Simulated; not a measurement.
# Cd2H2O6, r2SCAN: a self-consistent calculation at fixed positions

Program: an electronic-structure code (development build), plane waves with its own PAW datasets. The cell is a slab in vacuum. It was generated, and needn't be a real material.

## Input

Lengths are in Å, energies in eV and positions fractional. Keys for the starting density, mixing and convergence are left out.

```yaml
crystal:
  lattice:
    - [7.350659, 0.0, 0.0]
    - [0.975325, -5.248979, 0.0]
    - [0.0, 0.0, 19.11291937]
  atoms:
    - { symbol: Cd, position: [0.52778, 0.499499, 0.48202204] }
    - { symbol: Cd, position: [0.842968, 0.140971, 0.48116393] }
    - { symbol: H, position: [0.33925, 0.135057, 0.48054715] }
    - { symbol: H, position: [0.0311, 0.513339, 0.48223497] }
    - { symbol: O, position: [0.946006, 0.8437, 0.5385377] }
    - { symbol: O, position: [0.595313, 0.201151, 0.51859972] }
    - { symbol: O, position: [0.308948, 0.482368, 0.51773239] }
    - { symbol: O, position: [0.942674, 0.320688, 0.55527464] }
    - { symbol: O, position: [0.782607, 0.449336, 0.44702642] }
    - { symbol: O, position: [0.066669, 0.158748, 0.44472536] }
kpoints:
  mp_grid: { grid: [3, 4, 1], shift: [0.0, 0.0, 0.0] }
magnetization:
  spin_polarized: false
scf:
  occupations: { method: fermi_dirac }
  lower_state_search: "off"
hamiltonian:
  pseudopotentials: { kind: paw }
  xc: r2scan
efield:
  axis: 3
  dipole_correction: true
basis:
  ecutwfc: 500
```

## Result

- Free energy: -19947.8503 eV per cell, -1994.7850 eV per atom (its zero depends on the PAW datasets)
- Energy extrapolated to zero smearing: -19947.6959 eV per cell
- Valence electrons: 78
- k-points at the start of the run: 7
- Spin: not polarised

Electrons near each atom are the smooth valence density's integral over a sphere (radii in Å: Cd 1.40, H 0.66, O 0.95). The spheres may overlap, only waves up to 11 Å⁻¹ are summed, and the values aren't ionic charges.

| Atom | Electrons |
|---|---|
| Cd 1 | 20.04 |
| Cd 2 | 20.44 |
| H 3 | 0.33 |
| H 4 | 0.30 |
| O 5 | 5.33 |
| O 6 | 5.75 |
| O 7 | 5.53 |
| O 8 | 5.33 |
| O 9 | 5.75 |
| O 10 | 5.50 |

Long-wave Fourier components of the smooth valence density, as its integral over the cell times exp(-iG·r), in electrons:

| h k l | d, Å | Re | Im |
|---|---|---|---|
| 0 0 1 | 19.113 | -75.6 | -3.81 |
| 0 0 2 | 9.556 | 68.7 | 7.18 |
| 1 0 0 | 7.227 | 3.08 | 22.5 |
| 1 0 1 | 6.760 | -0.10 | -21.0 |
| 1 0 -1 | 6.760 | -4.42 | -22.7 |
| 0 0 3 | 6.371 | -58.6 | -9.79 |
| 1 0 2 | 5.764 | -4.17 | 18.2 |
| 1 0 -2 | 5.764 | 4.16 | 21.6 |
| 0 1 0 | 5.249 | -11.9 | -26.4 |
| 0 1 1 | 5.062 | 9.09 | 26.4 |
| 0 1 -1 | 5.062 | 14.1 | 24.5 |
| 1 0 3 | 4.779 | 9.12 | -14.7 |
| 1 0 -3 | 4.779 | -2.65 | -19.5 |
| 0 0 4 | 4.778 | 46.6 | 11.5 |

This state isn't known to be the ground state.
